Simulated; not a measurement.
# IrRb2F6, PBE: a self-consistent calculation at fixed positions

Program: an electronic-structure code (development build), plane waves with its own PAW datasets. The cell is a known structure type with other elements put in, at an estimated volume. It was generated, and needn't be a real material.

## Input

Lengths are in Å, energies in eV and positions fractional. Keys for the starting density, mixing and convergence are left out.

```yaml
crystal:
  lattice:
    - [6.191014, 0.0, 0.0]
    - [-3.095507, 5.361578, 0.0]
    - [0.0, 0.0, 4.967411]
  atoms:
    - { symbol: Ir, position: [0.0, 0.0, 0.5] }
    - { symbol: Rb, position: [0.6667, 0.3333, 0.19957] }
    - { symbol: Rb, position: [0.3333, 0.6667, 0.80043] }
    - { symbol: F, position: [0.1497, 0.2995, 0.2862] }
    - { symbol: F, position: [0.7005, 0.8502, 0.2862] }
    - { symbol: F, position: [0.1498, 0.8503, 0.2862] }
    - { symbol: F, position: [0.2995, 0.1497, 0.7138] }
    - { symbol: F, position: [0.8502, 0.7005, 0.7138] }
    - { symbol: F, position: [0.8503, 0.1498, 0.7138] }
kpoints:
  mp_grid: { grid: [4, 4, 4], shift: [0.0, 0.0, 0.5] }
magnetization:
  spin_polarized: false
scf:
  occupations: { method: cold, width: 0.0272 }
  lower_state_search: "off"
hamiltonian:
  pseudopotentials: { kind: paw }
  xc: pbe
basis:
  ecutwfc: 420
```

## Result

- Free energy: -23323.0252 eV per cell, -2591.4472 eV per atom (its zero depends on the PAW datasets)
- Energy extrapolated to zero smearing: -23323.0263 eV per cell
- Valence electrons: 77
- k-points at the start of the run: 20
- Spin: not polarised

Electrons near each atom are the smooth valence density's integral over a sphere (radii in Å: Ir 1.40, Rb 1.40, F 0.96). The spheres may overlap, only waves up to 11 Å⁻¹ are summed, and the values aren't ionic charges.

| Atom | Electrons |
|---|---|
| Ir 1 | 16.71 |
| Rb 2 | 7.43 |
| Rb 3 | 7.43 |
| F 4 | 6.72 |
| F 5 | 6.72 |
| F 6 | 6.72 |
| F 7 | 6.72 |
| F 8 | 6.72 |
| F 9 | 6.72 |

Long-wave Fourier components of the smooth valence density, as its integral over the cell times exp(-iG·r), in electrons:

| h k l | d, Å | Re | Im |
|---|---|---|---|
| 0 1 0 | 5.362 | 18.6 | 0.00 |
| 1 0 0 | 5.362 | 18.6 | 0.00 |
| 1 -1 0 | 5.362 | 18.6 | 0.00 |
| 0 0 1 | 4.967 | -18.2 | 0.00 |
| 0 1 1 | 3.644 | -16.0 | 0.00 |
| 0 1 -1 | 3.644 | -14.5 | 0.00 |
| 1 0 1 | 3.644 | -14.5 | 0.00 |
| 1 0 -1 | 3.644 | -16.0 | 0.00 |
| 1 -1 1 | 3.644 | -16.0 | 0.00 |
| 1 -1 -1 | 3.644 | -14.5 | 0.00 |
| 1 1 0 | 3.095 | 8.63 | -0.01 |
| 2 -1 0 | 3.095 | 8.62 | 0.01 |
| 1 -2 0 | 3.095 | 8.62 | -0.01 |
| 0 2 0 | 2.681 | -9.49 | 0.00 |

This state isn't known to be the ground state.
